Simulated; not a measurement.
# Ir4Sr2, r2SCAN: a self-consistent calculation at fixed positions

Program: an electronic-structure code (development build), plane waves with its own PAW datasets. The cell matches entry 2310983 of the Crystallography Open Database, at 1.024 times its volume per atom.

## Input

Lengths are in Å, energies in eV and positions fractional. Keys for the starting density, mixing and convergence are left out.

```yaml
crystal:
  lattice:
    - [0.0, 3.881185, 3.881185]
    - [3.881185, 0.0, 3.881185]
    - [3.881185, 3.881185, 0.0]
  atoms:
    - { symbol: Ir, position: [0.625, 0.625, 0.625] }
    - { symbol: Ir, position: [0.125, 0.625, 0.625] }
    - { symbol: Ir, position: [0.625, 0.625, 0.125] }
    - { symbol: Ir, position: [0.625, 0.125, 0.625] }
    - { symbol: Sr, position: [0.0, 0.0, 0.0] }
    - { symbol: Sr, position: [0.25, 0.25, 0.25] }
kpoints:
  mp_grid: { grid: [4, 4, 4], shift: [0.0, 0.0, 0.0] }
magnetization:
  spin_polarized: false
scf:
  occupations: { method: gaussian, width: 0.0668 }
  lower_state_search: "off"
hamiltonian:
  pseudopotentials: { kind: paw }
  xc: r2scan
basis:
  ecutwfc: 500
```

## Result

- Free energy: -54906.9904 eV per cell, -9151.1651 eV per atom (its zero depends on the PAW datasets)
- Energy extrapolated to zero smearing: -54906.9825 eV per cell
- Valence electrons: 88
- k-points at the start of the run: 8
- Spin: not polarised

Electrons near each atom are the smooth valence density's integral over a sphere (radii in Å: Ir 1.40, Sr 1.40). The spheres may overlap, only waves up to 11 Å⁻¹ are summed, and the values aren't ionic charges.

| Atom | Electrons |
|---|---|
| Ir 1 | 15.98 |
| Ir 2 | 15.98 |
| Ir 3 | 15.98 |
| Ir 4 | 15.98 |
| Sr 5 | 8.19 |
| Sr 6 | 8.19 |

Long-wave Fourier components of the smooth valence density, as its integral over the cell times exp(-iG·r), in electrons:

| h k l | d, Å | Re | Im |
|---|---|---|---|
| 0 0 1 | 4.482 | -12.0 | 12.0 |
| 0 1 0 | 4.482 | -12.0 | 12.0 |
| 1 0 0 | 4.482 | -12.0 | 12.0 |
| 1 1 1 | 4.482 | -12.0 | -12.0 |
| 1 1 2 | 2.744 | 8.03 | 0.00 |
| 1 -1 0 | 2.744 | 8.03 | 0.00 |
| 0 1 -1 | 2.744 | 8.03 | 0.00 |
| 1 0 -1 | 2.744 | 8.03 | 0.00 |
| 1 2 1 | 2.744 | 8.03 | 0.00 |
| 2 1 1 | 2.744 | 8.03 | 0.00 |
| 0 2 1 | 2.340 | 13.7 | 13.7 |
| 1 2 2 | 2.340 | 13.7 | -13.7 |
| 1 -1 1 | 2.340 | 13.7 | -13.7 |
| 1 -1 -1 | 2.340 | 13.7 | 13.7 |

This state isn't known to be the ground state.
